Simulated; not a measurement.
# CoO3Ca2, revPBE +U with spin-orbit coupling: a self-consistent calculation at fixed positions

Program: an electronic-structure code (development build), plane waves with its own PAW datasets. The cell is strained, with displaced atoms. It was generated, and needn't be a real material.

## Input

Lengths are in Å, energies in eV and positions fractional. Keys for the starting density, mixing and convergence are left out.

```yaml
crystal:
  lattice:
    - [2.46482, 2.373674, -0.016787]
    - [2.436749, -2.343905, 0.05051]
    - [1.481976, 0.167939, -10.947662]
  atoms:
    - { symbol: Co, position: [0.68845, 0.736805, 0.465092], spin: 3, spin_axis: [-0.40245, 0.45451, -0.79464] }
    - { symbol: O, position: [0.168877, 0.199019, 0.52594] }
    - { symbol: O, position: [0.879292, 0.831153, 0.323118] }
    - { symbol: Ca, position: [0.311348, 0.261168, 0.283746] }
    - { symbol: Ca, position: [0.174299, 0.258263, 0.702907] }
    - { symbol: O, position: [0.713499, 0.72741, 0.638695] }
kpoints:
  mp_grid: { grid: [5, 5, 2], shift: [0.5, 0.0, 0.0] }
magnetization:
  noncollinear: true
  spin_orbit: true
scf:
  occupations: { method: fermi_dirac }
hamiltonian:
  pseudopotentials: { kind: paw_fr }
  xc: revpbe
  hubbard:
    projectors: all-electron-ortho-atomic
    sites: [{ species: Co, l: d, u: 2.46, j: 0.5 }]
basis:
  ecutwfc: 420
```

## Result

- Free energy: -10475.8947 eV per cell, -1745.9824 eV per atom (its zero depends on the PAW datasets)
- Energy extrapolated to zero smearing: -10475.8540 eV per cell
- Valence electrons: 55
- k-points at the start of the run: 50
- Spin: spinor wavefunctions
- Total spin moment of the cell: about (-0.2, 0.5, -3.0) μB

Electrons near each atom are the smooth valence density's integral over a sphere (radii in Å: Co 1.39, O 0.95, Ca 1.40). The spheres may overlap, only waves up to 11 Å⁻¹ are summed, and the values aren't ionic charges. The spin moments are the program's own, under a smooth weight round each atom that overlaps its neighbours', so an atom can show some of a neighbour's spin and they needn't add up to the total.

| Atom | Electrons | Spin moment (x, y, z), μB |
|---|---|---|
| Co 1 | 17.14 | -0.19, 0.37, -2.38 |
| O 2 | 5.56 | -0.03, 0.04, -0.30 |
| O 3 | 5.85 | -0.04, 0.06, -0.41 |
| Ca 4 | 8.64 | 0.00, 0.00, 0.00 |
| Ca 5 | 8.78 | 0.00, 0.00, -0.02 |
| O 6 | 5.62 | -0.02, 0.03, -0.23 |

Eigenvalues of the Hubbard occupation matrices (spin and orbital together):

- Co 1 3d: 0.13 0.15 0.31 0.82 0.92 0.98 0.99 0.99 1.00 1.00

Long-wave Fourier components of the smooth valence density, as its integral over the cell times exp(-iG·r), in electrons:

| h k l | d, Å | Re | Im |
|---|---|---|---|
| 0 0 1 | 10.954 | -33.2 | -3.54 |
| 0 0 2 | 5.477 | 0.87 | 2.26 |
| 0 0 3 | 3.651 | 3.44 | -1.34 |
| 1 0 0 | 3.399 | 0.36 | 4.76 |
| 0 1 0 | 3.371 | 1.39 | 5.22 |
| 1 0 1 | 3.352 | 3.70 | -6.94 |
| 0 1 1 | 3.285 | 2.73 | -12.0 |
| 0 1 -1 | 3.163 | -4.34 | -7.71 |
| 1 0 -1 | 3.150 | -0.99 | -11.3 |
| 1 0 2 | 3.041 | -9.17 | 11.5 |
| 0 1 2 | 2.962 | -6.36 | 15.1 |
| 0 1 -2 | 2.788 | 5.68 | 11.7 |
| 1 0 -2 | 2.756 | 0.63 | 13.6 |
| 0 0 4 | 2.739 | 11.4 | 4.95 |

This state isn't known to be the ground state.
